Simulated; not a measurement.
# Be2Li2P2, PBE: a self-consistent calculation at fixed positions

Program: an electronic-structure code (development build), plane waves with its own PAW datasets. The cell matches entry 9008325 of the Crystallography Open Database, at 0.999 times its volume per atom.

## Input

Lengths are in Å, energies in eV and positions fractional. Keys for the starting density, mixing and convergence are left out.

```yaml
crystal:
  lattice:
    - [3.615423, 0.0, 0.0]
    - [0.0, 3.615423, 0.0]
    - [0.0, 0.0, 6.02937]
  atoms:
    - { symbol: Be, position: [0.0, 0.0, 0.0] }
    - { symbol: Be, position: [0.5, 0.5, 0.0] }
    - { symbol: Li, position: [0.5, 0.0, 0.659] }
    - { symbol: Li, position: [0.0, 0.5, 0.341] }
    - { symbol: P, position: [0.5, 0.0, 0.219] }
    - { symbol: P, position: [0.0, 0.5, 0.781] }
kpoints:
  mp_grid: { grid: [5, 5, 3], shift: [0.5, 0.5, 0.5] }
magnetization:
  spin_polarized: false
scf:
  occupations: { method: fermi_dirac }
  lower_state_search: "off"
hamiltonian:
  pseudopotentials: { kind: paw }
  xc: pbe
basis:
  ecutwfc: 420
```

## Result

- Free energy: -2109.8751 eV per cell, -351.6459 eV per atom (its zero depends on the PAW datasets)
- Energy extrapolated to zero smearing: -2109.8751 eV per cell
- Valence electrons: 20
- k-points at the start of the run: 12
- Spin: not polarised

Electrons near each atom are the smooth valence density's integral over a sphere (radii in Å: Be 1.31, Li 1.40, P 1.39). The spheres may overlap, only waves up to 11 Å⁻¹ are summed, and the values aren't ionic charges.

| Atom | Electrons |
|---|---|
| Be 1 | 2.21 |
| Be 2 | 2.21 |
| Li 3 | 2.77 |
| Li 4 | 2.77 |
| P 5 | 4.75 |
| P 6 | 4.75 |

Long-wave Fourier components of the smooth valence density, as its integral over the cell times exp(-iG·r), in electrons:

| h k l | d, Å | Re | Im |
|---|---|---|---|
| 0 0 1 | 6.029 | 1.73 | 0.00 |
| 0 1 1 | 3.101 | 0.00 | -0.74 |
| 0 1 -1 | 3.101 | 0.00 | 0.74 |
| 1 0 1 | 3.101 | 0.00 | 0.74 |
| 1 0 -1 | 3.101 | 0.00 | -0.74 |
| 0 0 2 | 3.015 | -3.85 | 0.00 |
| 1 1 0 | 2.557 | -5.07 | 0.00 |
| 1 -1 0 | 2.557 | -5.07 | 0.00 |
| 1 1 1 | 2.354 | 1.88 | 0.00 |
| 1 1 -1 | 2.354 | 1.88 | 0.00 |
| 1 -1 1 | 2.354 | 1.88 | 0.00 |
| 1 -1 -1 | 2.354 | 1.88 | 0.00 |
| 0 1 2 | 2.315 | 0.00 | -3.57 |
| 0 1 -2 | 2.315 | 0.00 | 3.57 |

This state isn't known to be the ground state.
